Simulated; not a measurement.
# Cu4Bi4S8, a composed functional: a self-consistent calculation at fixed positions

Program: an electronic-structure code (development build), plane waves with its own PAW datasets. The cell matches entry 9009502 of the Crystallography Open Database, at 1.017 times its volume per atom.

## Input

Lengths are in Å, energies in eV and positions fractional. Keys for the starting density, mixing and convergence are left out.

```yaml
crystal:
  lattice:
    - [6.17514908, 0.0, 0.0]
    - [0.0, 3.94070095, 0.0]
    - [0.0, 0.0, 14.60405211]
  atoms:
    - { symbol: Cu, position: [0.746, 0.75, 0.1721] }
    - { symbol: Cu, position: [0.754, 0.25, 0.6721] }
    - { symbol: Cu, position: [0.246, 0.75, 0.3279] }
    - { symbol: Cu, position: [0.254, 0.25, 0.8279] }
    - { symbol: Bi, position: [0.2318, 0.25, 0.0638] }
    - { symbol: Bi, position: [0.2682, 0.75, 0.5638] }
    - { symbol: Bi, position: [0.7318, 0.25, 0.4362] }
    - { symbol: Bi, position: [0.7682, 0.75, 0.9362] }
    - { symbol: S, position: [0.647, 0.25, 0.102] }
    - { symbol: S, position: [0.853, 0.75, 0.602] }
    - { symbol: S, position: [0.147, 0.25, 0.398] }
    - { symbol: S, position: [0.353, 0.75, 0.898] }
    - { symbol: S, position: [0.129, 0.75, 0.182] }
    - { symbol: S, position: [0.371, 0.25, 0.682] }
    - { symbol: S, position: [0.629, 0.75, 0.318] }
    - { symbol: S, position: [0.871, 0.25, 0.818] }
kpoints:
  mp_grid: { grid: [3, 5, 2], shift: [0.5, 0.0, 0.5] }
magnetization:
  spin_polarized: false
scf:
  occupations: { method: fermi_dirac }
  lower_state_search: "off"
hamiltonian:
  pseudopotentials: { kind: paw }
  xc: { exchange: { slater: 0.19, b88: 0.81 }, correlation: lda }
basis:
  ecutwfc: 420
```

## Result

- Free energy: -83694.5203 eV per cell, -5230.9075 eV per atom (its zero depends on the PAW datasets)
- Energy extrapolated to zero smearing: -83694.5060 eV per cell
- Valence electrons: 184
- k-points at the start of the run: 6
- Spin: not polarised

Electrons near each atom are the smooth valence density's integral over a sphere (radii in Å: Cu 1.40, Bi 1.40, S 1.32). The spheres may overlap, only waves up to 11 Å⁻¹ are summed, and the values aren't ionic charges.

| Atom | Electrons |
|---|---|
| Cu 1 | 18.75 |
| Cu 2 | 18.75 |
| Cu 3 | 18.75 |
| Cu 4 | 18.75 |
| Bi 5 | 12.70 |
| Bi 6 | 12.70 |
| Bi 7 | 12.70 |
| Bi 8 | 12.70 |
| S 9 | 5.39 |
| S 10 | 5.39 |
| S 11 | 5.39 |
| S 12 | 5.39 |
| S 13 | 5.40 |
| S 14 | 5.40 |
| S 15 | 5.40 |
| S 16 | 5.40 |

Long-wave Fourier components of the smooth valence density, as its integral over the cell times exp(-iG·r), in electrons:

| h k l | d, Å | Re | Im |
|---|---|---|---|
| 0 0 2 | 7.302 | -11.7 | 0.00 |
| 1 0 1 | 5.688 | 0.37 | 0.00 |
| 1 0 -1 | 5.688 | 0.37 | 0.00 |
| 1 0 2 | 4.715 | 28.2 | 0.00 |
| 1 0 -2 | 4.715 | -28.2 | 0.00 |
| 1 0 3 | 3.823 | -3.38 | 0.00 |
| 1 0 -3 | 3.823 | -3.38 | 0.00 |
| 0 1 1 | 3.805 | 45.7 | 0.00 |
| 0 1 -1 | 3.805 | -45.7 | 0.00 |
| 0 0 4 | 3.651 | -38.5 | 0.00 |
| 1 1 1 | 3.239 | -48.1 | 0.00 |
| 1 1 -1 | 3.239 | -48.1 | 0.00 |
| 1 -1 1 | 3.239 | 48.1 | 0.00 |
| 1 -1 -1 | 3.239 | 48.1 | 0.00 |

This state isn't known to be the ground state.
